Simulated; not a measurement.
# Lu2S2La2, a composed functional: a self-consistent calculation at fixed positions

Program: an electronic-structure code (development build), plane waves with its own PAW datasets. The cell is a known structure type with other elements put in, at an estimated volume. It was generated, and needn't be a real material.

## Input

Lengths are in Å, energies in eV and positions fractional. Keys for the starting density, mixing and convergence are left out.

```yaml
crystal:
  lattice:
    - [4.151806, 0.0, 0.0]
    - [0.0, 4.151806, 0.0]
    - [0.0, 0.0, 9.047651]
  atoms:
    - { symbol: Lu, position: [0.0, 0.5, 0.632] }
    - { symbol: Lu, position: [0.5, 0.0, 0.368] }
    - { symbol: S, position: [0.0, 0.0, 0.0] }
    - { symbol: S, position: [0.5, 0.5, 0.0] }
    - { symbol: La, position: [0.0, 0.5, 0.2888] }
    - { symbol: La, position: [0.5, 0.0, 0.7112] }
kpoints:
  mp_grid: { grid: [4, 4, 2], shift: [0.0, 0.0, 0.0] }
magnetization:
  spin_polarized: false
scf:
  occupations: { method: fermi_dirac }
  lower_state_search: "off"
hamiltonian:
  pseudopotentials: { kind: paw }
  xc:
    exchange: { pbe: { weight: 1.0, kappa: 0.854, mu: 0.2513 } }
    correlation: lda
basis:
  ecutwfc: 420
```

## Result

- Free energy: -44263.7509 eV per cell, -7377.2918 eV per atom (its zero depends on the PAW datasets)
- Energy extrapolated to zero smearing: -44263.6038 eV per cell
- Valence electrons: 84
- k-points at the start of the run: 12
- Spin: not polarised

Electrons near each atom are the smooth valence density's integral over a sphere (radii in Å: Lu 1.40, S 1.32, La 1.40). The spheres may overlap, only waves up to 11 Å⁻¹ are summed, and the values aren't ionic charges.

| Atom | Electrons |
|---|---|
| Lu 1 | 23.12 |
| Lu 2 | 23.12 |
| S 3 | 5.07 |
| S 4 | 5.07 |
| La 5 | 8.52 |
| La 6 | 8.52 |

Long-wave Fourier components of the smooth valence density, as its integral over the cell times exp(-iG·r), in electrons:

| h k l | d, Å | Re | Im |
|---|---|---|---|
| 0 0 1 | 9.048 | -25.7 | 0.00 |
| 0 0 2 | 4.524 | -6.91 | 0.00 |
| 0 1 1 | 3.773 | 0.00 | -17.5 |
| 0 1 -1 | 3.773 | 0.00 | 17.5 |
| 1 0 1 | 3.773 | 0.00 | 17.5 |
| 1 0 -1 | 3.773 | 0.00 | -17.5 |
| 0 1 2 | 3.059 | 0.00 | 30.7 |
| 0 1 -2 | 3.059 | 0.00 | -30.7 |
| 1 0 2 | 3.059 | 0.00 | -30.7 |
| 1 0 -2 | 3.059 | 0.00 | 30.7 |
| 0 0 3 | 3.016 | 38.4 | 0.00 |
| 1 1 0 | 2.936 | -36.2 | 0.00 |
| 1 -1 0 | 2.936 | -36.2 | 0.00 |
| 1 1 1 | 2.792 | 28.4 | 0.00 |

This state isn't known to be the ground state.
